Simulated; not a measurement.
# Sr4Cd8, r2SCAN: a self-consistent calculation at fixed positions

Program: an electronic-structure code (development build), plane waves with its own PAW datasets. The cell is a slab in vacuum. It was generated, and needn't be a real material.

## Input

Lengths are in Å, energies in eV and positions fractional. Keys for the starting density, mixing and convergence are left out.

```yaml
crystal:
  lattice:
    - [6.36852, 0.0, 0.0]
    - [-1.502511, -6.257577, 0.0]
    - [0.0, 0.0, 18.712825]
  atoms:
    - { symbol: Sr, position: [0.162676, 0.349139, 0.12851] }
    - { symbol: Sr, position: [0.879301, 0.616444, 0.366605] }
    - { symbol: Sr, position: [0.560858, 0.903245, 0.112017] }
    - { symbol: Sr, position: [0.317214, 0.170601, 0.334442] }
    - { symbol: Cd, position: [0.679377, 0.403605, 0.204944] }
    - { symbol: Cd, position: [0.381532, 0.636036, 0.417532] }
    - { symbol: Cd, position: [0.062745, 0.815751, 0.201565] }
    - { symbol: Cd, position: [0.755378, 0.051807, 0.435701] }
    - { symbol: Cd, position: [0.043488, 0.845245, 0.025562] }
    - { symbol: Cd, position: [0.786592, 0.059837, 0.26738] }
    - { symbol: Cd, position: [0.664945, 0.388839, 0.058287] }
    - { symbol: Cd, position: [0.367261, 0.686917, 0.255868] }
kpoints:
  mp_grid: { grid: [3, 3, 1], shift: [0.0, 0.5, 0.0] }
magnetization:
  spin_polarized: false
scf:
  occupations: { method: fermi_dirac }
  lower_state_search: "off"
hamiltonian:
  pseudopotentials: { kind: paw }
  xc: r2scan
basis:
  ecutwfc: 500
```

## Result

- Free energy: -80365.5426 eV per cell, -6697.1285 eV per atom (its zero depends on the PAW datasets)
- Energy extrapolated to zero smearing: -80365.4109 eV per cell
- Valence electrons: 200
- k-points at the start of the run: 5
- Spin: not polarised

Electrons near each atom are the smooth valence density's integral over a sphere (radii in Å: Sr 1.40, Cd 1.40). The spheres may overlap, only waves up to 11 Å⁻¹ are summed, and the values aren't ionic charges.

| Atom | Electrons |
|---|---|
| Sr 1 | 7.99 |
| Sr 2 | 7.98 |
| Sr 3 | 8.01 |
| Sr 4 | 7.98 |
| Cd 5 | 18.82 |
| Cd 6 | 18.70 |
| Cd 7 | 18.86 |
| Cd 8 | 18.64 |
| Cd 9 | 18.62 |
| Cd 10 | 18.80 |
| Cd 11 | 18.73 |
| Cd 12 | 18.88 |

Long-wave Fourier components of the smooth valence density, as its integral over the cell times exp(-iG·r), in electrons:

| h k l | d, Å | Re | Im |
|---|---|---|---|
| 0 0 1 | 18.713 | 13.9 | -134 |
| 0 0 2 | 9.356 | -18.7 | -5.27 |
| 0 1 0 | 6.258 | 3.58 | 23.8 |
| 0 0 3 | 6.238 | 1.71 | -17.9 |
| 1 0 0 | 6.192 | -4.36 | 24.4 |
| 0 1 1 | 5.935 | 6.74 | -1.18 |
| 0 1 -1 | 5.935 | -22.8 | -1.79 |
| 1 0 1 | 5.879 | 31.1 | 9.10 |
| 1 0 -1 | 5.879 | 3.61 | -4.18 |
| 0 1 2 | 5.202 | -5.00 | 7.62 |
| 0 1 -2 | 5.202 | 9.40 | -13.4 |
| 1 0 2 | 5.164 | 8.91 | -4.98 |
| 1 0 -2 | 5.164 | -1.57 | 14.2 |
| 1 -1 0 | 5.027 | -12.3 | -1.39 |

This state isn't known to be the ground state.
